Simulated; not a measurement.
# Cu2Ru4S8Au, PBE: a self-consistent calculation at fixed positions

Program: an electronic-structure code (development build), plane waves with its own PAW datasets. The cell is a crystal's, with a point defect. It was generated, and needn't be a real material.

## Input

Lengths are in Å, energies in eV and positions fractional. Keys for the starting density, mixing and convergence are left out.

```yaml
crystal:
  lattice:
    - [0.113321, 5.131465, 5.072488]
    - [5.273275, -0.027463, 5.213271]
    - [5.140977, 5.13995, 0.104835]
  atoms:
    - { symbol: Cu, position: [0.955674, 0.019198, 0.021503] }
    - { symbol: Cu, position: [0.238952, 0.261551, 0.262423] }
    - { symbol: Ru, position: [0.636764, 0.622237, 0.599242] }
    - { symbol: Ru, position: [0.136958, 0.625471, 0.621981] }
    - { symbol: Ru, position: [0.603104, 0.652553, 0.118767] }
    - { symbol: Ru, position: [0.61889, 0.109417, 0.646932] }
    - { symbol: S, position: [0.370282, 0.371452, 0.403805] }
    - { symbol: S, position: [0.378844, 0.847554, 0.893091] }
    - { symbol: S, position: [0.375999, 0.374416, 0.852088] }
    - { symbol: S, position: [0.874628, 0.398857, 0.863596] }
    - { symbol: S, position: [0.858763, 0.407594, 0.383266] }
    - { symbol: S, position: [0.848699, 0.865242, 0.878684] }
    - { symbol: S, position: [0.370841, 0.865783, 0.367662] }
    - { symbol: S, position: [0.859859, 0.875322, 0.405126] }
    - { symbol: Au, position: [0.635267, 0.977927, 0.213364] }
kpoints:
  mp_grid: { grid: [3, 3, 3], shift: [0.5, 0.5, 0.0] }
magnetization:
  spin_polarized: false
scf:
  occupations: { method: fermi_dirac }
  lower_state_search: "off"
hamiltonian:
  pseudopotentials: { kind: paw }
  xc: pbe
basis:
  ecutwfc: 420
```

## Result

- Free energy: -57128.5199 eV per cell, -3808.5680 eV per atom (its zero depends on the PAW datasets)
- Energy extrapolated to zero smearing: -57128.2844 eV per cell
- Valence electrons: 169
- k-points at the start of the run: 14
- Spin: not polarised

Electrons near each atom are the smooth valence density's integral over a sphere (radii in Å: Cu 1.40, Ru 1.40, S 1.32, Au 1.40). The spheres may overlap, only waves up to 11 Å⁻¹ are summed, and the values aren't ionic charges.

| Atom | Electrons |
|---|---|
| Cu 1 | 19.30 |
| Cu 2 | 18.77 |
| Ru 3 | 15.14 |
| Ru 4 | 15.08 |
| Ru 5 | 15.16 |
| Ru 6 | 15.02 |
| S 7 | 5.31 |
| S 8 | 5.32 |
| S 9 | 5.33 |
| S 10 | 5.27 |
| S 11 | 5.44 |
| S 12 | 5.56 |
| S 13 | 6.06 |
| S 14 | 5.60 |
| Au 15 | 18.87 |

Long-wave Fourier components of the smooth valence density, as its integral over the cell times exp(-iG·r), in electrons:

| h k l | d, Å | Re | Im |
|---|---|---|---|
| 0 1 0 | 6.039 | 13.4 | 6.81 |
| 1 1 1 | 5.996 | 3.54 | 12.3 |
| 0 0 1 | 5.834 | -1.04 | -14.9 |
| 1 0 0 | 5.821 | -15.2 | 18.5 |
| 1 0 1 | 5.149 | 6.45 | 15.3 |
| 0 1 1 | 5.146 | 11.6 | -16.4 |
| 1 1 0 | 5.086 | -15.9 | 12.9 |
| 1 2 1 | 3.707 | 35.7 | 3.00 |
| 1 -1 0 | 3.646 | 22.1 | 23.3 |
| 1 1 2 | 3.634 | 44.6 | -13.0 |
| 0 1 -1 | 3.631 | 32.9 | 13.6 |
| 2 1 1 | 3.606 | 17.6 | 4.43 |
| 1 0 -1 | 3.534 | 17.5 | 1.38 |
| 0 2 1 | 3.147 | 31.4 | 15.3 |

This state isn't known to be the ground state.
